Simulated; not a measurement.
# V3B4, r2SCAN: a self-consistent calculation at fixed positions

Program: an electronic-structure code (development build), plane waves with its own PAW datasets. The cell is a known structure type with other elements put in, at an estimated volume. It was generated, and needn't be a real material.

## Input

Lengths are in Å, energies in eV and positions fractional. Keys for the starting density, mixing and convergence are left out.

```yaml
crystal:
  lattice:
    - [0.0, 0.0, 3.014508]
    - [3.168605, 0.0, 0.0]
    - [1.584302, 6.741712, -1.507254]
  atoms:
    - { symbol: V, position: [0.5, 0.0, 0.0] }
    - { symbol: B, position: [0.375, 0.625, 0.75] }
    - { symbol: B, position: [0.625, 0.375, 0.25] }
    - { symbol: V, position: [0.18, 0.82, 0.36] }
    - { symbol: V, position: [0.82, 0.18, 0.64] }
    - { symbol: B, position: [0.944, 0.556, 0.888] }
    - { symbol: B, position: [0.056, 0.444, 0.112] }
kpoints:
  mp_grid: { grid: [6, 6, 3], shift: [0.0, 0.5, 0.0] }
magnetization:
  spin_polarized: false
scf:
  occupations: { method: fermi_dirac, width: 0.131 }
  lower_state_search: "off"
hamiltonian:
  pseudopotentials: { kind: paw }
  xc: r2scan
basis:
  ecutwfc: 500
```

## Result

- Free energy: -9382.3704 eV per cell, -1340.3386 eV per atom (its zero depends on the PAW datasets)
- Energy extrapolated to zero smearing: -9382.2791 eV per cell
- Valence electrons: 51
- k-points at the start of the run: 54
- Spin: not polarised

Electrons near each atom are the smooth valence density's integral over a sphere (radii in Å: V 1.40, B 1.15). The spheres may overlap, only waves up to 11 Å⁻¹ are summed, and the values aren't ionic charges.

| Atom | Electrons |
|---|---|
| V 1 | 12.83 |
| B 2 | 3.23 |
| B 3 | 3.23 |
| V 4 | 12.41 |
| V 5 | 12.41 |
| B 6 | 3.72 |
| B 7 | 3.72 |

Long-wave Fourier components of the smooth valence density, as its integral over the cell times exp(-iG·r), in electrons:

| h k l | d, Å | Re | Im |
|---|---|---|---|
| 0 0 1 | 6.742 | 0.67 | 0.00 |
| 0 0 2 | 3.371 | 2.88 | 0.00 |
| 0 1 0 | 3.085 | 10.9 | 0.00 |
| 0 1 1 | 3.085 | 10.9 | 0.00 |
| 1 0 0 | 2.942 | -0.55 | 0.00 |
| 1 0 -1 | 2.942 | -0.55 | 0.00 |
| 0 1 2 | 2.590 | -6.48 | 0.00 |
| 0 1 -1 | 2.590 | -6.48 | 0.00 |
| 1 0 1 | 2.503 | -18.5 | 0.00 |
| 1 0 -2 | 2.503 | -18.5 | 0.00 |
| 0 0 3 | 2.247 | 16.9 | 0.00 |
| 1 1 0 | 2.184 | 6.00 | 0.00 |
| 1 -1 -1 | 2.184 | 6.00 | 0.00 |
| 1 1 -1 | 2.078 | -14.4 | 0.00 |

This state isn't known to be the ground state.
